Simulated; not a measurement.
# Ba2Ti2O6, r2SCAN +U: a self-consistent calculation at fixed positions

Program: an electronic-structure code (development build), plane waves with its own PAW datasets. The cell matches entry 9016624 of the Crystallography Open Database, at 0.991 times its volume per atom.

## Input

Lengths are in Å, energies in eV and positions fractional. Keys for the starting density, mixing and convergence are left out.

```yaml
crystal:
  lattice:
    - [3.99169264, 0.0, 0.0]
    - [0.0114242, 3.9916727, 0.0]
    - [0.02284841, 0.0227886, 7.98332546]
  atoms:
    - { symbol: Ba, position: [0.0, 0.0, 0.0] }
    - { symbol: Ba, position: [0.0, 0.0, 0.5] }
    - { symbol: Ti, position: [0.4893, 0.4893, 0.24465] }
    - { symbol: Ti, position: [0.4893, 0.4893, 0.74465] }
    - { symbol: O, position: [0.5113, 0.5113, 0.01] }
    - { symbol: O, position: [0.5113, 0.5113, 0.51] }
    - { symbol: O, position: [0.02, 0.5113, 0.25565] }
    - { symbol: O, position: [0.02, 0.5113, 0.75565] }
    - { symbol: O, position: [0.5113, 0.02, 0.25565] }
    - { symbol: O, position: [0.5113, 0.02, 0.75565] }
kpoints:
  mp_grid: { grid: [5, 5, 3], shift: [0.5, 0.5, 0.5] }
magnetization:
  spin_polarized: false
scf:
  occupations: { method: fermi_dirac }
hamiltonian:
  pseudopotentials: { kind: paw }
  xc: r2scan
  hubbard:
    projectors: all-electron-ortho-atomic
    sites: [{ species: Ti, l: d, u_eff: 5.82 }]
basis:
  ecutwfc: 500
```

## Result

- Free energy: -20357.8645 eV per cell, -2035.7864 eV per atom (its zero depends on the PAW datasets)
- Energy extrapolated to zero smearing: -20357.8645 eV per cell
- Valence electrons: 80
- k-points at the start of the run: 24
- Spin: not polarised

Electrons near each atom are the smooth valence density's integral over a sphere (radii in Å: Ba 1.40, Ti 1.40, O 0.95). The spheres may overlap, only waves up to 11 Å⁻¹ are summed, and the values aren't ionic charges.

| Atom | Electrons |
|---|---|
| Ba 1 | 7.45 |
| Ba 2 | 7.45 |
| Ti 3 | 11.77 |
| Ti 4 | 11.77 |
| O 5 | 5.80 |
| O 6 | 5.80 |
| O 7 | 5.80 |
| O 8 | 5.80 |
| O 9 | 5.80 |
| O 10 | 5.80 |

Eigenvalues of the Hubbard occupation matrices (for one spin):

- Ti 3 3d: 0.15 0.16 0.16 0.28 0.28
- Ti 4 3d: 0.15 0.16 0.16 0.28 0.28

Long-wave Fourier components of the smooth valence density, as its integral over the cell times exp(-iG·r), in electrons:

| h k l | d, Å | Re | Im |
|---|---|---|---|
| 0 0 2 | 3.992 | -16.9 | -1.01 |
| 0 1 0 | 3.992 | -16.9 | -1.01 |
| 1 0 0 | 3.992 | -16.9 | -1.01 |
| 0 1 2 | 2.827 | 10.9 | 4.09 |
| 1 0 2 | 2.827 | 10.9 | 4.09 |
| 1 1 0 | 2.827 | 10.9 | 4.09 |
| 0 1 -2 | 2.818 | 10.7 | 0.00 |
| 1 0 -2 | 2.818 | 10.7 | 0.00 |
| 1 -1 0 | 2.818 | 10.7 | 0.00 |
| 1 1 2 | 2.311 | 13.9 | -8.21 |
| 1 -1 2 | 2.302 | 14.3 | -2.75 |
| 1 -1 -2 | 2.302 | 14.3 | 2.75 |
| 1 1 -2 | 2.302 | 14.3 | -2.75 |
| 0 0 4 | 1.996 | 29.2 | -2.05 |

This state isn't known to be the ground state.
